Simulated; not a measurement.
# Se2Na2Cu2Ca2Ni2Ge2H2, PBE: a self-consistent calculation at fixed positions

Program: an electronic-structure code (development build), plane waves with its own PAW datasets. The cell is a stack of two films. It was generated, and needn't be a real material.

## Input

Lengths are in Å, energies in eV and positions fractional. Keys for the starting density, mixing and convergence are left out.

```yaml
crystal:
  lattice:
    - [4.000317, -0.025837, 0.037181]
    - [-0.046508, 7.178605, -0.043546]
    - [0.079353, -0.051631, 8.604958]
  atoms:
    - { symbol: Se, position: [0.979779, 0.403109, 0.343155] }
    - { symbol: Se, position: [0.501616, 0.972564, 0.11742] }
    - { symbol: Na, position: [0.99455, 0.829894, 0.325913] }
    - { symbol: Na, position: [0.487002, 0.541902, 0.108982] }
    - { symbol: Cu, position: [0.002403, 0.192666, 0.119116] }
    - { symbol: Cu, position: [0.504722, 0.197793, 0.337205] }
    - { symbol: Ca, position: [0.667868, 0.466897, 0.818289] }
    - { symbol: Ca, position: [0.163913, 0.157788, 0.591072] }
    - { symbol: Ni, position: [0.701276, 0.812034, 0.583313] }
    - { symbol: Ni, position: [0.164469, 0.815755, 0.810631] }
    - { symbol: Ge, position: [0.692653, 0.980957, 0.842262] }
    - { symbol: Ge, position: [0.151316, 0.671255, 0.572837] }
    - { symbol: H, position: [0.689302, 0.333475, 0.583117] }
    - { symbol: H, position: [0.174324, 0.31762, 0.831441] }
kpoints:
  mp_grid: { grid: [5, 3, 2], shift: [0.5, 0.5, 0.5] }
magnetization:
  spin_polarized: false
scf:
  occupations: { method: fermi_dirac }
  lower_state_search: "off"
hamiltonian:
  pseudopotentials: { kind: paw }
  xc: pbe
basis:
  ecutwfc: 420
```

## Result

- Free energy: -51096.8118 eV per cell, -3649.7723 eV per atom (its zero depends on the PAW datasets)
- Energy extrapolated to zero smearing: -51096.7189 eV per cell
- Valence electrons: 174
- k-points at the start of the run: 15
- Spin: not polarised

Electrons near each atom are the smooth valence density's integral over a sphere (radii in Å: Se 1.40, Na 1.40, Cu 1.40, Ca 1.40, Ni 1.38, Ge 1.40, H 0.66). The spheres may overlap, only waves up to 11 Å⁻¹ are summed, and the values aren't ionic charges.

| Atom | Electrons |
|---|---|
| Se 1 | 15.14 |
| Se 2 | 15.15 |
| Na 3 | 8.52 |
| Na 4 | 8.30 |
| Cu 5 | 18.44 |
| Cu 6 | 18.57 |
| Ca 7 | 8.50 |
| Ca 8 | 8.55 |
| Ni 9 | 17.89 |
| Ni 10 | 17.72 |
| Ge 11 | 13.06 |
| Ge 12 | 13.32 |
| H 13 | 0.64 |
| H 14 | 0.63 |

Long-wave Fourier components of the smooth valence density, as its integral over the cell times exp(-iG·r), in electrons:

| h k l | d, Å | Re | Im |
|---|---|---|---|
| 0 0 1 | 8.603 | -8.14 | -7.58 |
| 0 1 0 | 7.178 | 26.0 | 3.13 |
| 0 1 -1 | 5.544 | 56.8 | -14.3 |
| 0 1 1 | 5.480 | -31.2 | -5.66 |
| 0 0 2 | 4.302 | -16.0 | -6.41 |
| 1 0 0 | 4.000 | 6.01 | 4.49 |
| 0 1 -2 | 3.709 | -12.0 | 14.2 |
| 0 1 2 | 3.671 | 5.25 | -1.16 |
| 1 0 1 | 3.653 | -9.43 | 2.95 |
| 1 0 -1 | 3.602 | -8.99 | -2.09 |
| 0 2 0 | 3.589 | -20.1 | 10.9 |
| 1 -1 0 | 3.513 | -13.7 | 4.01 |
| 1 1 0 | 3.475 | -8.69 | 6.60 |
| 0 2 -1 | 3.326 | 43.2 | -3.05 |

This state isn't known to be the ground state.
